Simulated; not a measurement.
# Cl6Co2, a composed functional +U: a self-consistent calculation at fixed positions

Program: an electronic-structure code (development build), plane waves with its own PAW datasets. The cell is a known structure type with other elements put in, then strained and with its atoms displaced. It was generated, and needn't be a real material.

## Input

Lengths are in Å, energies in eV and positions fractional. Keys for the starting density, mixing and convergence are left out.

```yaml
crystal:
  lattice:
    - [5.672772, 0.011745, 0.016484]
    - [0.011745, 5.666667, 0.01128]
    - [0.016484, 0.01128, 5.658032]
  atoms:
    - { symbol: Cl, position: [0.248238, 0.004174, 0.502196] }
    - { symbol: Cl, position: [0.472716, 0.744617, 0.002158] }
    - { symbol: Cl, position: [0.751657, 0.006314, 0.500864] }
    - { symbol: Cl, position: [0.50364, 0.252064, 0.0001] }
    - { symbol: Cl, position: [0.997506, 0.492653, 0.759009] }
    - { symbol: Cl, position: [0.997043, 0.50714, 0.253411] }
    - { symbol: Co, position: [0.000503, 0.994084, 0.991503] }
    - { symbol: Co, position: [0.497929, 0.511104, 0.501761] }
kpoints:
  mp_grid: { grid: [3, 3, 3], shift: [0.5, 0.5, 0.5] }
magnetization:
  spin_polarized: false
scf:
  occupations: { method: fermi_dirac }
  lower_state_search: "off"
hamiltonian:
  pseudopotentials: { kind: paw }
  xc: { exchange: r2scan, correlation: pbe }
  hubbard:
    projectors: all-electron-ortho-atomic
    sites: [{ species: Co, l: d, u_eff: 3.42 }]
basis:
  ecutwfc: 500
```

## Result

- Free energy: -16754.2344 eV per cell, -2094.2793 eV per atom (its zero depends on the PAW datasets)
- Energy extrapolated to zero smearing: -16754.0620 eV per cell
- Valence electrons: 76
- k-points at the start of the run: 14
- Spin: not polarised

Electrons near each atom are the smooth valence density's integral over a sphere (radii in Å: Cl 1.28, Co 1.39). The spheres may overlap, only waves up to 11 Å⁻¹ are summed, and the values aren't ionic charges.

| Atom | Electrons |
|---|---|
| Cl 1 | 6.04 |
| Cl 2 | 6.05 |
| Cl 3 | 6.04 |
| Cl 4 | 6.04 |
| Cl 5 | 6.05 |
| Cl 6 | 6.04 |
| Co 7 | 15.45 |
| Co 8 | 15.45 |

Eigenvalues of the Hubbard occupation matrices (for one spin):

- Co 7 3d: 0.03 0.79 0.99 1.00 1.00
- Co 8 3d: 0.03 0.79 0.99 1.00 1.00

Long-wave Fourier components of the smooth valence density, as its integral over the cell times exp(-iG·r), in electrons:

| h k l | d, Å | Re | Im |
|---|---|---|---|
| 1 0 0 | 5.673 | 0.20 | -0.91 |
| 0 1 0 | 5.667 | -0.22 | 1.23 |
| 0 0 1 | 5.658 | 0.18 | 1.00 |
| 1 0 1 | 4.018 | 18.5 | 0.08 |
| 1 1 0 | 4.017 | 19.6 | -0.40 |
| 0 1 1 | 4.012 | 18.3 | 0.53 |
| 1 -1 0 | 4.001 | 17.7 | 0.36 |
| 0 1 -1 | 3.996 | 17.3 | -0.86 |
| 1 0 -1 | 3.994 | 18.4 | -1.22 |
| 1 1 1 | 3.286 | 0.92 | 2.07 |
| 1 -1 1 | 3.269 | -0.94 | -0.79 |
| 1 1 -1 | 3.265 | 0.28 | 0.40 |
| 1 -1 -1 | 3.265 | -0.41 | -2.48 |
| 2 0 0 | 2.836 | 30.2 | 1.35 |

This state isn't known to be the ground state.
